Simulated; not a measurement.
# Pt6B2Pr2, PBE: a self-consistent calculation at fixed positions

Program: an electronic-structure code (development build), plane waves with its own PAW datasets. The cell is disordered. It was generated, and needn't be a real material.

## Input

Lengths are in Å, energies in eV and positions fractional. Keys for the starting density, mixing and convergence are left out.

```yaml
crystal:
  lattice:
    - [5.764948, 1.380146, -1.090435]
    - [-0.310139, 5.203375, -0.27888]
    - [0.34957, 0.191626, 5.743716]
  atoms:
    - { symbol: Pt, position: [0.698668, 0.8618, 0.303246] }
    - { symbol: Pt, position: [0.055655, 0.824432, 0.113323] }
    - { symbol: Pt, position: [0.740919, 0.371253, 0.374989] }
    - { symbol: Pt, position: [0.133999, 0.611321, 0.731888] }
    - { symbol: B, position: [0.435103, 0.417127, 0.56562] }
    - { symbol: B, position: [0.830739, 0.533919, 0.963005] }
    - { symbol: Pr, position: [0.27405, 0.280159, 0.15015] }
    - { symbol: Pr, position: [0.654471, 0.014244, 0.802928] }
    - { symbol: Pt, position: [0.335593, 0.827964, 0.458867] }
    - { symbol: Pt, position: [0.070064, 0.152474, 0.672184] }
kpoints:
  mp_grid: { grid: [3, 4, 3], shift: [0.0, 0.5, 0.0] }
magnetization:
  spin_polarized: false
scf:
  occupations: { method: fermi_dirac }
  lower_state_search: "off"
hamiltonian:
  pseudopotentials: { kind: paw }
  xc: pbe
basis:
  ecutwfc: 420
```

## Result

- Free energy: -89318.2506 eV per cell, -8931.8251 eV per atom (its zero depends on the PAW datasets)
- Energy extrapolated to zero smearing: -89317.8608 eV per cell
- Valence electrons: 140
- k-points at the start of the run: 18
- Spin: not polarised

Electrons near each atom are the smooth valence density's integral over a sphere (radii in Å: Pt 1.40, B 1.15, Pr 1.40). The spheres may overlap, only waves up to 11 Å⁻¹ are summed, and the values aren't ionic charges.

| Atom | Electrons |
|---|---|
| Pt 1 | 17.20 |
| Pt 2 | 17.34 |
| Pt 3 | 17.02 |
| Pt 4 | 17.26 |
| B 5 | 2.74 |
| B 6 | 2.39 |
| Pr 7 | 10.56 |
| Pr 8 | 10.57 |
| Pt 9 | 17.44 |
| Pt 10 | 17.15 |

Long-wave Fourier components of the smooth valence density, as its integral over the cell times exp(-iG·r), in electrons:

| h k l | d, Å | Re | Im |
|---|---|---|---|
| 1 0 0 | 5.890 | 17.1 | -7.10 |
| 0 0 1 | 5.720 | -19.1 | -7.75 |
| 0 1 0 | 5.134 | 13.7 | 13.8 |
| 1 0 -1 | 4.355 | -6.17 | -16.9 |
| 1 1 0 | 4.268 | 5.03 | 4.02 |
| 1 0 1 | 3.891 | 29.6 | 11.5 |
| 0 1 -1 | 3.826 | -8.31 | 5.14 |
| 0 1 1 | 3.815 | 10.3 | -1.26 |
| 1 1 -1 | 3.567 | -6.00 | 25.6 |
| 1 -1 0 | 3.566 | -10.8 | 1.62 |
| 1 1 1 | 3.291 | -12.9 | 24.9 |
| 1 -1 -1 | 3.120 | 26.8 | -0.26 |
| 2 0 0 | 2.945 | -17.4 | -25.4 |
| 1 -1 1 | 2.940 | -1.25 | -15.6 |

This state isn't known to be the ground state.
